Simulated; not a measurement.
# ReO6MgSr2, a composed functional: a self-consistent calculation at fixed positions

Program: an electronic-structure code (development build), plane waves with its own PAW datasets. The cell is a slab in vacuum. It was generated, and needn't be a real material.

## Input

Lengths are in Å, energies in eV and positions fractional. Keys for the starting density, mixing and convergence are left out.

```yaml
crystal:
  lattice:
    - [5.435673, 0.0, 0.0]
    - [2.704689, 4.714413, 0.0]
    - [0.0, 0.0, 20.46626507]
  atoms:
    - { symbol: Re, position: [0.973578, 0.949088, 0.4153176] }
    - { symbol: O, position: [0.153189, 0.093922, 0.47366514] }
    - { symbol: O, position: [0.617155, 0.124606, 0.46926411] }
    - { symbol: O, position: [0.480134, 0.454496, 0.58468241] }
    - { symbol: O, position: [0.970345, 0.462031, 0.57709256] }
    - { symbol: Mg, position: [0.303136, 0.310731, 0.51726736] }
    - { symbol: O, position: [0.121693, 0.637322, 0.46713847] }
    - { symbol: O, position: [0.455428, 0.974007, 0.57862983] }
    - { symbol: Sr, position: [0.97856, 0.955286, 0.57934453] }
    - { symbol: Sr, position: [0.615805, 0.619962, 0.46429885] }
kpoints:
  mp_grid: { grid: [4, 4, 1], shift: [0.5, 0.5, 0.0] }
magnetization:
  spin_polarized: false
scf:
  occupations: { method: fermi_dirac }
  lower_state_search: "off"
hamiltonian:
  pseudopotentials: { kind: paw }
  xc: { exchange: rpw86, correlation: lda }
efield:
  axis: 3
  dipole_correction: true
basis:
  ecutwfc: 420
```

## Result

- Free energy: -23709.5899 eV per cell, -2370.9590 eV per atom (its zero depends on the PAW datasets)
- Energy extrapolated to zero smearing: -23709.3723 eV per cell
- Valence electrons: 81
- k-points at the start of the run: 8
- Spin: not polarised

Electrons near each atom are the smooth valence density's integral over a sphere (radii in Å: Re 1.40, O 0.95, Mg 1.40, Sr 1.40). The spheres may overlap, only waves up to 11 Å⁻¹ are summed, and the values aren't ionic charges.

| Atom | Electrons |
|---|---|
| Re 1 | 13.95 |
| O 2 | 5.72 |
| O 3 | 5.72 |
| O 4 | 5.42 |
| O 5 | 5.44 |
| Mg 6 | 10.78 |
| O 7 | 5.83 |
| O 8 | 5.43 |
| Sr 9 | 7.99 |
| Sr 10 | 8.05 |

Long-wave Fourier components of the smooth valence density, as its integral over the cell times exp(-iG·r), in electrons:

| h k l | d, Å | Re | Im |
|---|---|---|---|
| 0 0 1 | 20.466 | -73.9 | 1.47 |
| 0 0 2 | 10.233 | 55.1 | -2.17 |
| 0 0 3 | 6.822 | -30.8 | 1.30 |
| 0 0 4 | 5.117 | 8.06 | 1.60 |
| 1 0 0 | 4.715 | 7.70 | -6.42 |
| 0 1 0 | 4.714 | 8.89 | -2.37 |
| 1 1 0 | 4.704 | 5.69 | 9.74 |
| 1 0 1 | 4.595 | -4.08 | 1.59 |
| 1 0 -1 | 4.595 | -8.11 | 11.6 |
| 0 1 1 | 4.594 | -3.97 | -2.11 |
| 0 1 -1 | 4.594 | -10.6 | 7.97 |
| 1 1 1 | 4.584 | -2.22 | -14.0 |
| 1 1 -1 | 4.584 | -5.63 | -3.74 |
| 1 0 2 | 4.282 | -1.64 | 1.13 |

This state isn't known to be the ground state.
